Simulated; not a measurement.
# Na2H2Br2Sc2Si2Sm2, PBE: a self-consistent calculation at fixed positions

Program: an electronic-structure code (development build), plane waves with its own PAW datasets. The cell is a stack of two films. It was generated, and needn't be a real material.

## Input

Lengths are in Å, energies in eV and positions fractional. Keys for the starting density, mixing and convergence are left out.

```yaml
crystal:
  lattice:
    - [8.149715, 0.002214, 0.000413]
    - [0.551709, 3.998083, 0.000658]
    - [0.000427, 0.001326, 8.397969]
  atoms:
    - { symbol: Na, position: [0.222194, 0.618939, 0.101768] }
    - { symbol: Na, position: [0.928944, 0.076211, 0.320261] }
    - { symbol: H, position: [0.088021, 0.588673, 0.314984] }
    - { symbol: H, position: [0.057323, 0.105174, 0.118518] }
    - { symbol: Br, position: [0.765275, 0.60259, 0.09028] }
    - { symbol: Br, position: [0.425468, 0.051017, 0.311894] }
    - { symbol: Sc, position: [0.923193, 0.395266, 0.938034] }
    - { symbol: Sc, position: [0.849025, 0.891919, 0.658094] }
    - { symbol: Si, position: [0.587473, 0.05221, 0.446826] }
    - { symbol: Si, position: [0.161858, 0.763749, 0.855009] }
    - { symbol: Sm, position: [0.188407, 0.256811, 0.565159] }
    - { symbol: Sm, position: [0.527603, 0.59594, 0.758774] }
kpoints:
  mp_grid: { grid: [3, 5, 2], shift: [0.5, 0.5, 0.0] }
magnetization:
  spin_polarized: false
scf:
  occupations: { method: fermi_dirac }
  lower_state_search: "off"
hamiltonian:
  pseudopotentials: { kind: paw }
  xc: pbe
basis:
  ecutwfc: 420
```

## Result

- Free energy: -30587.5800 eV per cell, -2548.9650 eV per atom (its zero depends on the PAW datasets)
- Energy extrapolated to zero smearing: -30586.6978 eV per cell
- Valence electrons: 96
- k-points at the start of the run: 16
- Spin: not polarised

Electrons near each atom are the smooth valence density's integral over a sphere (radii in Å: Na 1.40, H 0.66, Br 1.40, Sc 1.40, Si 1.40, Sm 1.40). The spheres may overlap, only waves up to 11 Å⁻¹ are summed, and the values aren't ionic charges.

| Atom | Electrons |
|---|---|
| Na 1 | 8.58 |
| Na 2 | 8.41 |
| H 3 | 0.61 |
| H 4 | 0.64 |
| Br 5 | 6.72 |
| Br 6 | 6.64 |
| Sc 7 | 10.37 |
| Sc 8 | 9.48 |
| Si 9 | 4.23 |
| Si 10 | 3.27 |
| Sm 11 | 13.70 |
| Sm 12 | 13.68 |

Long-wave Fourier components of the smooth valence density, as its integral over the cell times exp(-iG·r), in electrons:

| h k l | d, Å | Re | Im |
|---|---|---|---|
| 0 0 1 | 8.398 | -3.40 | 10.8 |
| 1 0 0 | 8.073 | 11.0 | -1.36 |
| 1 0 1 | 5.820 | -0.96 | -0.18 |
| 1 0 -1 | 5.820 | 7.83 | 11.6 |
| 0 0 2 | 4.199 | -4.42 | -7.80 |
| 2 0 0 | 4.037 | 1.29 | 4.63 |
| 0 1 0 | 3.998 | -5.94 | -0.51 |
| 1 1 0 | 3.795 | -0.93 | -5.76 |
| 1 0 2 | 3.725 | 5.07 | -10.4 |
| 1 0 -2 | 3.725 | 20.3 | -5.56 |
| 2 0 1 | 3.638 | 4.74 | 8.27 |
| 2 0 -1 | 3.638 | -4.48 | -0.68 |
| 0 1 1 | 3.610 | -25.1 | 1.21 |
| 0 1 -1 | 3.609 | -14.7 | 22.1 |

This state isn't known to be the ground state.
